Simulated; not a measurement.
# O2H2Na2, r2SCAN: a self-consistent calculation at fixed positions

Program: an electronic-structure code (development build), plane waves with its own PAW datasets. The cell is strained, with displaced atoms. It was generated, and needn't be a real material.

## Input

Lengths are in Å, energies in eV and positions fractional. Keys for the starting density, mixing and convergence are left out.

```yaml
crystal:
  lattice:
    - [3.374469, -0.00974, 0.04947]
    - [-0.010031, 3.420568, 0.025104]
    - [1.371277, 0.037947, 5.703718]
  atoms:
    - { symbol: O, position: [0.163234, 0.254048, 0.22875] }
    - { symbol: O, position: [0.839905, 0.750231, 0.757562] }
    - { symbol: H, position: [0.062141, 0.257711, 0.391061] }
    - { symbol: H, position: [0.939626, 0.765884, 0.612465] }
    - { symbol: Na, position: [0.317914, 0.253223, 0.81873] }
    - { symbol: Na, position: [0.686581, 0.746488, 0.16501] }
kpoints:
  mp_grid: { grid: [6, 5, 3], shift: [0.5, 0.5, 0.0] }
magnetization:
  spin_polarized: false
scf:
  occupations: { method: fermi_dirac }
  lower_state_search: "off"
hamiltonian:
  pseudopotentials: { kind: paw }
  xc: r2scan
basis:
  ecutwfc: 500
```

## Result

- Free energy: -4149.0783 eV per cell, -691.5131 eV per atom (its zero depends on the PAW datasets)
- Energy extrapolated to zero smearing: -4149.0783 eV per cell
- Valence electrons: 32
- k-points at the start of the run: 45
- Spin: not polarised

Electrons near each atom are the smooth valence density's integral over a sphere (radii in Å: O 0.95, H 0.66, Na 1.40). The spheres may overlap, only waves up to 11 Å⁻¹ are summed, and the values aren't ionic charges.

| Atom | Electrons |
|---|---|
| O 1 | 5.88 |
| O 2 | 5.99 |
| H 3 | 1.18 |
| H 4 | 1.50 |
| Na 5 | 8.38 |
| Na 6 | 8.38 |

Long-wave Fourier components of the smooth valence density, as the integral over the cell of the density times exp(-iG·r), in electrons:

| h k l | d, Å | Re | Im |
|---|---|---|---|
| 0 0 1 | 5.683 | 7.34 | 0.44 |
| 0 1 0 | 3.420 | -0.39 | 0.03 |
| 1 0 0 | 3.269 | 0.65 | 0.05 |
| 1 0 1 | 3.197 | -0.17 | 0.09 |
| 0 1 1 | 2.950 | 1.78 | 0.39 |
| 0 1 -1 | 2.911 | -2.14 | 0.05 |
| 0 0 2 | 2.841 | -16.2 | -1.53 |
| 1 0 -1 | 2.571 | -5.48 | 0.40 |
| 1 0 2 | 2.469 | 7.16 | 0.62 |
| 1 -1 0 | 2.374 | 17.7 | -0.14 |
| 1 1 0 | 2.353 | -17.4 | 0.35 |
| 1 -1 1 | 2.336 | 13.8 | 0.59 |
| 1 1 1 | 2.335 | -14.0 | -0.45 |
| 0 1 2 | 2.202 | 9.14 | 0.81 |

This state isn't known to be the ground state.
